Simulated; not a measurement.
# PdCl2, a composed functional: a self-consistent calculation at fixed positions

Program: an electronic-structure code (development build), plane waves with its own PAW datasets. The cell is a known structure type with other elements put in, at an estimated volume. It was generated, and needn't be a real material.

## Input

Lengths are in Å, energies in eV and positions fractional. Keys for the starting density, mixing and convergence are left out.

```yaml
crystal:
  lattice:
    - [3.60525658, 0.0, 0.0]
    - [-1.80262779, 3.12224565, 0.0]
    - [0.0, 0.0, 5.94790904]
  atoms:
    - { symbol: Pd, position: [0.0, 0.0, 0.0] }
    - { symbol: Cl, position: [0.33333, 0.66667, 0.25] }
    - { symbol: Cl, position: [0.66667, 0.33333, 0.75] }
kpoints:
  mp_grid: { grid: [6, 6, 3], shift: [0.0, 0.0, 0.0] }
magnetization:
  spin_polarized: false
scf:
  occupations: { method: fermi_dirac }
  lower_state_search: "off"
hamiltonian:
  pseudopotentials: { kind: paw }
  xc: { exchange: r2scan, correlation: pbesol }
basis:
  ecutwfc: 500
```

## Result

- Free energy: -9168.3019 eV per cell, -3056.1006 eV per atom (its zero depends on the PAW datasets)
- Energy extrapolated to zero smearing: -9168.2047 eV per cell
- Valence electrons: 32
- k-points at the start of the run: 17
- Spin: not polarised

Electrons near each atom are the smooth valence density's integral over a sphere (radii in Å: Pd 1.40, Cl 1.28). The spheres may overlap, only waves up to 11 Å⁻¹ are summed, and the values aren't ionic charges.

| Atom | Electrons |
|---|---|
| Pd 1 | 16.99 |
| Cl 2 | 6.18 |
| Cl 3 | 6.18 |

Long-wave Fourier components of the smooth valence density, as the integral over the cell of the density times exp(-iG·r), in electrons:

| h k l | d, Å | Re | Im |
|---|---|---|---|
| 0 0 1 | 5.948 | 15.8 | 0.00 |
| 1 0 0 | 3.122 | 8.27 | 0.00 |
| 0 1 0 | 3.122 | 8.27 | 0.00 |
| 1 -1 0 | 3.122 | 8.27 | 0.00 |
| 0 0 2 | 2.974 | 4.68 | 0.00 |
| 1 0 1 | 2.764 | 5.54 | 0.00 |
| 1 0 -1 | 2.764 | 16.1 | 0.00 |
| 0 1 1 | 2.764 | 16.1 | 0.00 |
| 0 1 -1 | 2.764 | 5.54 | 0.00 |
| 1 -1 1 | 2.764 | 16.1 | 0.00 |
| 1 -1 -1 | 2.764 | 5.54 | 0.00 |
| 0 1 2 | 2.153 | 10.1 | 0.00 |
| 0 1 -2 | 2.153 | 9.99 | 0.00 |
| 1 0 2 | 2.153 | 9.99 | 0.00 |

This state isn't known to be the ground state.
